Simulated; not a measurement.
# Cr2O4, r2SCAN +U: a self-consistent calculation at fixed positions

Program: an electronic-structure code (development build), plane waves with its own PAW datasets. The cell is a known structure type with other elements put in, at an estimated volume. It was generated, and needn't be a real material.

## Input

Lengths are in Å, energies in eV and positions fractional. Keys for the starting density, mixing and convergence are left out.

```yaml
crystal:
  lattice:
    - [4.49939585, 0.0, 0.0]
    - [0.0, 4.49939585, 0.0]
    - [0.0, 0.0, 2.9576854]
  atoms:
    - { symbol: Cr, position: [0.0, 0.0, 0.0], spin: 2.0 }
    - { symbol: Cr, position: [0.5, 0.5, 0.5], spin: 2.0 }
    - { symbol: O, position: [0.304, 0.304, 0.0] }
    - { symbol: O, position: [0.696, 0.696, 0.0] }
    - { symbol: O, position: [0.804, 0.196, 0.5] }
    - { symbol: O, position: [0.196, 0.804, 0.5] }
kpoints:
  mp_grid: { grid: [4, 4, 6], shift: [0.5, 0.5, 0.0] }
magnetization:
  spin_polarized: true
scf:
  occupations: { method: gaussian, width: 0.0199 }
hamiltonian:
  pseudopotentials: { kind: paw }
  xc: r2scan
  hubbard:
    projectors: all-electron-ortho-atomic
    sites: [{ species: Cr, l: d, u_eff: 4.96 }]
basis:
  ecutwfc: 500
```

## Result

- Free energy: -9035.1849 eV per cell, -1505.8642 eV per atom (its zero depends on the PAW datasets)
- Energy extrapolated to zero smearing: -9035.1849 eV per cell
- Valence electrons: 52
- k-points at the start of the run: 12
- Spin: collinear
- Total spin moment of the cell: about 4.0 μB

Electrons near each atom are the smooth valence density's integral over a sphere (radii in Å: Cr 1.40, O 0.95). The spheres may overlap, only waves up to 11 Å⁻¹ are summed, and the values aren't ionic charges. The spin moments are the program's own, from other spheres that don't overlap.

| Atom | Electrons | Spin moment, μB |
|---|---|---|
| Cr 1 | 14.35 | 2.31 |
| Cr 2 | 14.35 | 2.31 |
| O 3 | 5.73 | -0.39 |
| O 4 | 5.73 | -0.39 |
| O 5 | 5.73 | -0.39 |
| O 6 | 5.73 | -0.39 |

Long-wave Fourier components of the smooth valence density, as its integral over the cell times exp(-iG·r), in electrons:

| h k l | d, Å | Re | Im |
|---|---|---|---|
| 1 1 0 | 3.182 | 21.1 | 0.00 |
| 1 -1 0 | 3.182 | 21.1 | 0.00 |
| 0 1 1 | 2.471 | 10.9 | 0.00 |
| 0 1 -1 | 2.471 | 10.9 | 0.00 |
| 1 0 1 | 2.471 | 10.9 | 0.00 |
| 1 0 -1 | 2.471 | 10.9 | 0.00 |
| 0 2 0 | 2.250 | 3.90 | 0.00 |
| 2 0 0 | 2.250 | 3.90 | 0.00 |
| 1 1 1 | 2.166 | -11.9 | 0.00 |
| 1 1 -1 | 2.166 | -11.9 | 0.00 |
| 1 -1 1 | 2.166 | 11.9 | 0.00 |
| 1 -1 -1 | 2.166 | 11.9 | 0.00 |
| 1 2 0 | 2.012 | 7.27 | 0.00 |
| 1 -2 0 | 2.012 | -7.27 | 0.00 |

This state isn't known to be the ground state.
